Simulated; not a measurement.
# Co4O8H4, r2SCAN: a self-consistent calculation at fixed positions

Program: an electronic-structure code (development build), plane waves with its own PAW datasets. The cell is a slab in vacuum. It was generated, and needn't be a real material.

## Input

Lengths are in Å, energies in eV and positions fractional. Keys for the starting density, mixing and convergence are left out.

```yaml
crystal:
  lattice:
    - [2.785879, 0.0, 0.0]
    - [1.461937, 4.391019, 0.0]
    - [0.0, 0.0, 18.123704]
  atoms:
    - { symbol: Co, position: [0.620087, 0.898201, 0.103031] }
    - { symbol: Co, position: [0.159699, 0.854265, 0.240928] }
    - { symbol: Co, position: [0.712116, 0.73332, 0.369434] }
    - { symbol: Co, position: [0.294013, 0.681642, 0.503152] }
    - { symbol: O, position: [0.49483, 0.20117, 0.033633] }
    - { symbol: O, position: [0.04507, 0.122602, 0.156758] }
    - { symbol: O, position: [0.54647, 0.011468, 0.291875] }
    - { symbol: O, position: [0.14085, 0.924443, 0.427934] }
    - { symbol: O, position: [0.263061, 0.739229, 0.048447] }
    - { symbol: O, position: [0.718868, 0.676655, 0.185925] }
    - { symbol: O, position: [0.290837, 0.596726, 0.314978] }
    - { symbol: O, position: [0.87914, 0.494547, 0.439681] }
    - { symbol: H, position: [0.326344, 0.482585, 0.048036] }
    - { symbol: H, position: [0.836485, 0.380404, 0.164973] }
    - { symbol: H, position: [0.444129, 0.316615, 0.296218] }
    - { symbol: H, position: [0.02052, 0.204646, 0.437798] }
kpoints:
  mp_grid: { grid: [7, 4, 1], shift: [0.0, 0.0, 0.0] }
magnetization:
  spin_polarized: false
scf:
  occupations: { method: gaussian, width: 0.2664 }
  lower_state_search: "off"
hamiltonian:
  pseudopotentials: { kind: paw }
  xc: r2scan
basis:
  ecutwfc: 500
```

## Result

- Free energy: -25128.1393 eV per cell, -1570.5087 eV per atom (its zero depends on the PAW datasets)
- Energy extrapolated to zero smearing: -25127.9941 eV per cell
- Valence electrons: 120
- k-points at the start of the run: 15
- Spin: not polarised

Electrons near each atom are the smooth valence density's integral over a sphere (radii in Å: Co 1.39, O 0.95, H 0.66). The spheres may overlap, only waves up to 11 Å⁻¹ are summed, and the values aren't ionic charges.

| Atom | Electrons |
|---|---|
| Co 1 | 18.41 |
| Co 2 | 18.83 |
| Co 3 | 19.03 |
| Co 4 | 17.09 |
| O 5 | 5.51 |
| O 6 | 5.82 |
| O 7 | 5.89 |
| O 8 | 5.87 |
| O 9 | 5.77 |
| O 10 | 5.86 |
| O 11 | 5.94 |
| O 12 | 5.90 |
| H 13 | 0.84 |
| H 14 | 0.76 |
| H 15 | 0.64 |
| H 16 | 0.72 |

Long-wave Fourier components of the smooth valence density, as the integral over the cell of the density times exp(-iG·r), in electrons:

| h k l | d, Å | Re | Im |
|---|---|---|---|
| 0 0 1 | 18.124 | -11.2 | -70.8 |
| 0 0 2 | 9.062 | 6.26 | -1.49 |
| 0 0 3 | 6.041 | -8.79 | -20.4 |
| 0 0 4 | 4.531 | 4.98 | -6.58 |
| 0 1 0 | 4.391 | 14.6 | 51.7 |
| 0 1 1 | 4.268 | 49.3 | -34.2 |
| 0 1 -1 | 4.268 | -11.5 | -1.86 |
| 0 1 2 | 3.951 | -18.6 | -13.9 |
| 0 1 -2 | 3.951 | -5.75 | 15.7 |
| 0 0 5 | 3.625 | -11.8 | -9.65 |
| 0 1 3 | 3.552 | 4.04 | -6.84 |
| 0 1 -3 | 3.552 | -5.10 | -5.16 |
| 0 1 4 | 3.153 | -0.88 | -1.35 |
| 0 1 -4 | 3.153 | -9.68 | 6.27 |

This state isn't known to be the ground state. Spin polarisation was switched off, and a magnetic state may lie much lower.
